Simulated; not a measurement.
# I2O6Ho2, a composed functional: a self-consistent calculation at fixed positions

Program: an electronic-structure code (development build), plane waves with its own PAW datasets. The cell is disordered. It was generated, and needn't be a real material.

## Input

Lengths are in Å, energies in eV and positions fractional. Keys for the starting density, mixing and convergence are left out.

```yaml
crystal:
  lattice:
    - [6.221204, -1.027796, -0.094436]
    - [0.746321, 5.604492, 0.16943]
    - [0.177735, -0.244812, 4.595365]
  atoms:
    - { symbol: I, position: [0.431538, 0.856813, 0.353835] }
    - { symbol: I, position: [0.25446, 0.204279, 0.02833] }
    - { symbol: O, position: [0.364604, 0.460021, 0.445599] }
    - { symbol: O, position: [0.103227, 0.300603, 0.477795] }
    - { symbol: O, position: [0.810121, 0.864024, 0.40549] }
    - { symbol: O, position: [0.920285, 0.043289, 0.096156] }
    - { symbol: O, position: [0.689119, 0.578684, 0.266978] }
    - { symbol: O, position: [0.680106, 0.135651, 0.258631] }
    - { symbol: Ho, position: [0.692113, 0.335816, 0.759035] }
    - { symbol: Ho, position: [0.123473, 0.695378, 0.842247] }
kpoints:
  mp_grid: { grid: [3, 3, 4], shift: [0.5, 0.0, 0.5] }
magnetization:
  spin_polarized: false
scf:
  occupations: { method: gaussian, width: 0.0955 }
hamiltonian:
  pseudopotentials: { kind: paw }
  xc: { exchange: r2scan, correlation: pbe }
basis:
  ecutwfc: 500
```

## Result

- Free energy: -41101.8475 eV per cell, -4110.1847 eV per atom (its zero depends on the PAW datasets)
- Energy extrapolated to zero smearing: -41101.7359 eV per cell
- Valence electrons: 112
- k-points at the start of the run: 18
- Spin: not polarised

Electrons near each atom are the smooth valence density's integral over a sphere (radii in Å: I 1.40, O 0.95, Ho 1.40). The spheres may overlap, only waves up to 11 Å⁻¹ are summed, and the values aren't ionic charges.

| Atom | Electrons |
|---|---|
| I 1 | 15.12 |
| I 2 | 15.18 |
| O 3 | 5.49 |
| O 4 | 5.44 |
| O 5 | 5.39 |
| O 6 | 5.48 |
| O 7 | 5.45 |
| O 8 | 5.53 |
| Ho 9 | 18.69 |
| Ho 10 | 18.77 |

Long-wave Fourier components of the smooth valence density, as its integral over the cell times exp(-iG·r), in electrons:

| h k l | d, Å | Re | Im |
|---|---|---|---|
| 1 0 0 | 6.300 | -3.87 | -6.05 |
| 0 1 0 | 5.653 | -1.65 | -6.63 |
| 0 0 1 | 4.602 | 4.01 | -1.07 |
| 1 -1 0 | 4.274 | -10.4 | -6.97 |
| 1 1 0 | 4.144 | 9.80 | 3.32 |
| 1 0 1 | 3.773 | 13.4 | 3.44 |
| 1 0 -1 | 3.662 | 13.0 | -22.8 |
| 0 1 -1 | 3.599 | -1.99 | 11.8 |
| 0 1 1 | 3.540 | 8.29 | -27.0 |
| 1 -1 1 | 3.186 | 23.8 | -33.4 |
| 2 0 0 | 3.150 | -20.2 | -14.3 |
| 1 1 1 | 3.092 | -10.6 | 26.0 |
| 1 -1 -1 | 3.080 | -19.1 | 3.16 |
| 1 1 -1 | 3.067 | 15.7 | -12.3 |

This state isn't known to be the ground state.
